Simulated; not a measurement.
# VF3Cd, a composed functional: a self-consistent calculation at fixed positions

Program: an electronic-structure code (development build), plane waves with its own PAW datasets. The cell is a known structure type with other elements put in, then strained and with its atoms displaced. It was generated, and needn't be a real material.

## Input

Lengths are in Å, energies in eV and positions fractional. Keys for the starting density, mixing and convergence are left out.

```yaml
crystal:
  lattice:
    - [3.942058, 0.013504, 0.012342]
    - [0.013504, 3.910631, -0.012402]
    - [0.012342, -0.012402, 3.902589]
  atoms:
    - { symbol: V, position: [0.552758, 0.508241, 0.432122] }
    - { symbol: F, position: [0.504717, 0.513954, 0.006354] }
    - { symbol: F, position: [0.058552, 0.459594, 0.504141] }
    - { symbol: F, position: [0.461335, 0.967987, 0.461652] }
    - { symbol: Cd, position: [0.015427, 0.968718, 0.093192] }
kpoints:
  mp_grid: { grid: [5, 5, 5], shift: [0.5, 0.5, 0.0] }
magnetization:
  spin_polarized: false
scf:
  occupations: { method: fermi_dirac }
  lower_state_search: "off"
hamiltonian:
  pseudopotentials: { kind: paw }
  xc: { exchange: r2scan, correlation: pbe }
basis:
  ecutwfc: 500
```

## Result

- Free energy: -13613.2730 eV per cell, -2722.6546 eV per atom (its zero depends on the PAW datasets)
- Energy extrapolated to zero smearing: -13613.1723 eV per cell
- Valence electrons: 54
- k-points at the start of the run: 63
- Spin: not polarised

Electrons near each atom are the smooth valence density's integral over a sphere (radii in Å: V 1.40, F 0.96, Cd 1.40). The spheres may overlap, only waves up to 11 Å⁻¹ are summed, and the values aren't ionic charges.

| Atom | Electrons |
|---|---|
| V 1 | 13.49 |
| F 2 | 6.88 |
| F 3 | 6.80 |
| F 4 | 6.84 |
| Cd 5 | 18.73 |

Long-wave Fourier components of the smooth valence density, as its integral over the cell times exp(-iG·r), in electrons:

| h k l | d, Å | Re | Im |
|---|---|---|---|
| 1 0 0 | 3.942 | 0.19 | -1.74 |
| 0 1 0 | 3.910 | -0.26 | 3.78 |
| 0 0 1 | 3.902 | -1.69 | -14.1 |
| 1 1 0 | 2.786 | 15.2 | -3.89 |
| 1 0 1 | 2.782 | 12.4 | -2.39 |
| 0 1 -1 | 2.771 | 10.6 | 7.19 |
| 1 -1 0 | 2.767 | 15.5 | -2.65 |
| 1 0 -1 | 2.765 | 11.9 | 2.31 |
| 0 1 1 | 2.753 | 14.2 | -2.30 |
| 1 1 -1 | 2.268 | 17.3 | 11.8 |
| 1 1 1 | 2.267 | 15.3 | -3.75 |
| 1 -1 1 | 2.267 | 12.7 | -10.7 |
| 1 -1 -1 | 2.248 | 17.8 | 4.39 |
| 2 0 0 | 1.971 | 23.8 | -6.26 |

This state isn't known to be the ground state.
